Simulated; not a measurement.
# O6Zr2Ca2, r2SCAN: a self-consistent calculation at fixed positions

Program: an electronic-structure code (development build), plane waves with its own PAW datasets. The cell is strained, with displaced atoms. It was generated, and needn't be a real material.

## Input

Lengths are in Å, energies in eV and positions fractional. Keys for the starting density, mixing and convergence are left out.

```yaml
crystal:
  lattice:
    - [4.324067, 0.297074, -4.050277]
    - [0.146461, 3.997354, -0.150613]
    - [4.125196, -0.004153, 3.851406]
  atoms:
    - { symbol: O, position: [0.261277, 0.480867, 0.260428] }
    - { symbol: O, position: [0.785988, 0.408574, 0.777449] }
    - { symbol: O, position: [0.210449, 0.47547, 0.739242] }
    - { symbol: O, position: [0.774445, 0.476949, 0.281376] }
    - { symbol: O, position: [0.025181, 0.920898, 0.502963] }
    - { symbol: O, position: [0.522044, 0.98543, 0.021667] }
    - { symbol: Zr, position: [0.013478, 0.461586, 0.484696] }
    - { symbol: Zr, position: [0.433614, 0.528258, 0.979697] }
    - { symbol: Ca, position: [0.015423, 0.0171, 0.964751] }
    - { symbol: Ca, position: [0.500792, 0.032557, 0.508396] }
kpoints:
  mp_grid: { grid: [3, 5, 3], shift: [0.0, 0.0, 0.0] }
magnetization:
  spin_polarized: false
scf:
  occupations: { method: tetrahedron }
  lower_state_search: "off"
hamiltonian:
  pseudopotentials: { kind: paw }
  xc: r2scan
basis:
  ecutwfc: 500
```

## Result

- Free energy: -15458.6547 eV per cell, -1545.8655 eV per atom (its zero depends on the PAW datasets)
- Valence electrons: 80
- k-points at the start of the run: 23
- Spin: not polarised

Electrons near each atom are the smooth valence density's integral over a sphere (radii in Å: O 0.95, Zr 1.40, Ca 1.40). The spheres may overlap, only waves up to 11 Å⁻¹ are summed, and the values aren't ionic charges.

| Atom | Electrons |
|---|---|
| O 1 | 5.96 |
| O 2 | 5.72 |
| O 3 | 5.89 |
| O 4 | 5.75 |
| O 5 | 5.87 |
| O 6 | 5.74 |
| Zr 7 | 11.59 |
| Zr 8 | 10.79 |
| Ca 9 | 8.41 |
| Ca 10 | 8.27 |

Long-wave Fourier components of the smooth valence density, as the integral over the cell of the density times exp(-iG·r), in electrons:

| h k l | d, Å | Re | Im |
|---|---|---|---|
| 1 0 0 | 5.888 | 4.04 | -5.28 |
| 0 0 1 | 5.631 | -1.20 | 1.81 |
| 1 0 1 | 4.213 | -11.4 | 1.34 |
| 0 1 0 | 3.982 | -11.7 | -4.74 |
| 1 0 -1 | 3.939 | -12.0 | -3.36 |
| 1 1 0 | 3.467 | -0.87 | 2.28 |
| 0 1 -1 | 3.261 | -0.75 | -0.42 |
| 0 1 1 | 3.241 | 3.33 | 2.70 |
| 1 -1 0 | 3.152 | -5.81 | 4.03 |
| 1 1 1 | 2.998 | 13.7 | 1.20 |
| 2 0 0 | 2.944 | 12.2 | 1.44 |
| 1 1 -1 | 2.909 | 13.3 | -4.59 |
| 0 0 2 | 2.815 | 12.4 | 6.07 |
| 1 -1 1 | 2.800 | 10.8 | 5.38 |

This state isn't known to be the ground state.
